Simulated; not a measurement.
# Ga9K3P, a composed functional: a self-consistent calculation at fixed positions

Program: an electronic-structure code (development build), plane waves with its own PAW datasets. The cell is a crystal's, with a point defect. It was generated, and needn't be a real material.

## Input

Lengths are in Å, energies in eV and positions fractional. Keys for the starting density, mixing and convergence are left out.

```yaml
crystal:
  lattice:
    - [0.074722, 6.372787, -0.003935]
    - [6.427943, 0.074722, -0.120953]
    - [3.393892, 3.228392, -7.670759]
  atoms:
    - { symbol: Ga, position: [0.387624, 0.708418, 0.189397] }
    - { symbol: Ga, position: [0.321253, 0.596953, 0.785452] }
    - { symbol: Ga, position: [0.395417, 0.106465, 0.203426] }
    - { symbol: Ga, position: [0.918228, 0.592902, 0.804036] }
    - { symbol: Ga, position: [0.243744, 0.417412, 0.550556] }
    - { symbol: Ga, position: [0.60171, 0.801898, 0.430069] }
    - { symbol: Ga, position: [0.215312, 0.027172, 0.557457] }
    - { symbol: Ga, position: [0.971911, 0.801086, 0.448424] }
    - { symbol: K, position: [0.879976, 0.377084, 0.265129] }
    - { symbol: K, position: [0.617507, 0.155564, 0.711732] }
    - { symbol: K, position: [0.974078, 0.004163, 0.99795] }
    - { symbol: Ga, position: [0.479246, 0.48881, 0.02545] }
    - { symbol: P, position: [0.672464, 0.71931, 0.704756] }
kpoints:
  mp_grid: { grid: [3, 3, 3], shift: [0.5, 0.0, 0.5] }
magnetization:
  spin_polarized: false
scf:
  occupations: { method: cold, width: 0.0812 }
  lower_state_search: "off"
hamiltonian:
  pseudopotentials: { kind: paw }
  xc: { exchange: r2scan, correlation: pbesol }
basis:
  ecutwfc: 500
```

## Result

- Free energy: -39556.0690 eV per cell, -3042.7745 eV per atom (its zero depends on the PAW datasets)
- Energy extrapolated to zero smearing: -39556.0649 eV per cell
- Valence electrons: 149
- k-points at the start of the run: 14
- Spin: not polarised

Electrons near each atom are the smooth valence density's integral over a sphere (radii in Å: Ga 1.40, K 1.40, P 1.39). The spheres may overlap, only waves up to 11 Å⁻¹ are summed, and the values aren't ionic charges.

| Atom | Electrons |
|---|---|
| Ga 1 | 11.99 |
| Ga 2 | 12.26 |
| Ga 3 | 12.03 |
| Ga 4 | 12.32 |
| Ga 5 | 11.90 |
| Ga 6 | 11.99 |
| Ga 7 | 11.91 |
| Ga 8 | 12.13 |
| K 9 | 7.84 |
| K 10 | 7.87 |
| K 11 | 7.84 |
| Ga 12 | 12.30 |
| P 13 | 5.30 |

Long-wave Fourier components of the smooth valence density, as its integral over the cell times exp(-iG·r), in electrons:

| h k l | d, Å | Re | Im |
|---|---|---|---|
| 0 0 1 | 7.604 | -14.6 | 1.49 |
| 0 1 1 | 5.998 | -17.5 | -23.3 |
| 1 0 1 | 5.878 | -12.8 | 17.9 |
| 1 0 0 | 5.875 | -14.1 | -20.4 |
| 0 1 0 | 5.839 | -10.5 | 22.8 |
| 1 1 1 | 4.577 | 7.47 | -1.48 |
| 1 -1 0 | 4.472 | 11.1 | 2.14 |
| 0 1 2 | 4.054 | -8.13 | -5.01 |
| 1 1 2 | 3.970 | 4.85 | -0.19 |
| 1 0 2 | 3.968 | -12.5 | 12.8 |
| 1 0 -1 | 3.966 | -10.5 | -7.34 |
| 0 1 -1 | 3.909 | -14.3 | 7.81 |
| 1 -1 -1 | 3.899 | -3.11 | -0.12 |
| 1 1 0 | 3.875 | -0.67 | 3.96 |

This state isn't known to be the ground state.
